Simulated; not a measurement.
# Te8Os4, r2SCAN: a self-consistent calculation at fixed positions

Program: an electronic-structure code (development build), plane waves with its own PAW datasets. The cell matches entry 1539184 of the Crystallography Open Database, at 1.007 times its volume per atom.

## Input

Lengths are in Å, energies in eV and positions fractional. Keys for the starting density, mixing and convergence are left out.

```yaml
crystal:
  lattice:
    - [6.384406, 0.0, 0.0]
    - [0.0, 6.384406, 0.0]
    - [0.0, 0.0, 6.384406]
  atoms:
    - { symbol: Te, position: [0.38, 0.38, 0.38] }
    - { symbol: Te, position: [0.12, 0.62, 0.88] }
    - { symbol: Te, position: [0.88, 0.12, 0.62] }
    - { symbol: Te, position: [0.62, 0.88, 0.12] }
    - { symbol: Te, position: [0.62, 0.62, 0.62] }
    - { symbol: Te, position: [0.88, 0.38, 0.12] }
    - { symbol: Te, position: [0.12, 0.88, 0.38] }
    - { symbol: Te, position: [0.38, 0.12, 0.88] }
    - { symbol: Os, position: [0.0, 0.0, 0.0] }
    - { symbol: Os, position: [0.5, 0.0, 0.5] }
    - { symbol: Os, position: [0.5, 0.5, 0.0] }
    - { symbol: Os, position: [0.0, 0.5, 0.5] }
kpoints:
  mp_grid: { grid: [3, 3, 3], shift: [0.0, 0.0, 0.0] }
magnetization:
  spin_polarized: false
scf:
  occupations: { method: cold, width: 0.0407 }
  lower_state_search: "off"
hamiltonian:
  pseudopotentials: { kind: paw }
  xc: r2scan
basis:
  ecutwfc: 500
```

## Result

- Free energy: -101550.1244 eV per cell, -8462.5104 eV per atom (its zero depends on the PAW datasets)
- Energy extrapolated to zero smearing: -101550.1244 eV per cell
- Valence electrons: 192
- k-points at the start of the run: 4
- Spin: not polarised

Electrons near each atom are the smooth valence density's integral over a sphere (radii in Å: Te 1.40, Os 1.40). The spheres may overlap, only waves up to 11 Å⁻¹ are summed, and the values aren't ionic charges.

| Atom | Electrons |
|---|---|
| Te 1 | 14.31 |
| Te 2 | 14.31 |
| Te 3 | 14.31 |
| Te 4 | 14.31 |
| Te 5 | 14.31 |
| Te 6 | 14.31 |
| Te 7 | 14.31 |
| Te 8 | 14.31 |
| Os 9 | 15.04 |
| Os 10 | 15.04 |
| Os 11 | 15.04 |
| Os 12 | 15.04 |

Long-wave Fourier components of the smooth valence density, as its integral over the cell times exp(-iG·r), in electrons:

| h k l | d, Å | Re | Im |
|---|---|---|---|
| 1 1 1 | 3.686 | 10.0 | 0.00 |
| 1 1 -1 | 3.686 | 10.0 | 0.00 |
| 1 -1 1 | 3.686 | 10.0 | 0.00 |
| 1 -1 -1 | 3.686 | 10.0 | 0.00 |
| 0 0 2 | 3.192 | 44.0 | 0.00 |
| 0 2 0 | 3.192 | 44.0 | 0.00 |
| 2 0 0 | 3.192 | 44.0 | 0.00 |
| 0 2 1 | 2.855 | 48.8 | 0.00 |
| 0 2 -1 | 2.855 | -48.8 | 0.00 |
| 1 0 2 | 2.855 | 48.8 | 0.00 |
| 1 0 -2 | 2.855 | -48.8 | 0.00 |
| 2 1 0 | 2.855 | 48.8 | 0.00 |
| 2 -1 0 | 2.855 | -48.8 | 0.00 |
| 1 1 2 | 2.606 | -32.7 | 0.00 |

This state isn't known to be the ground state.
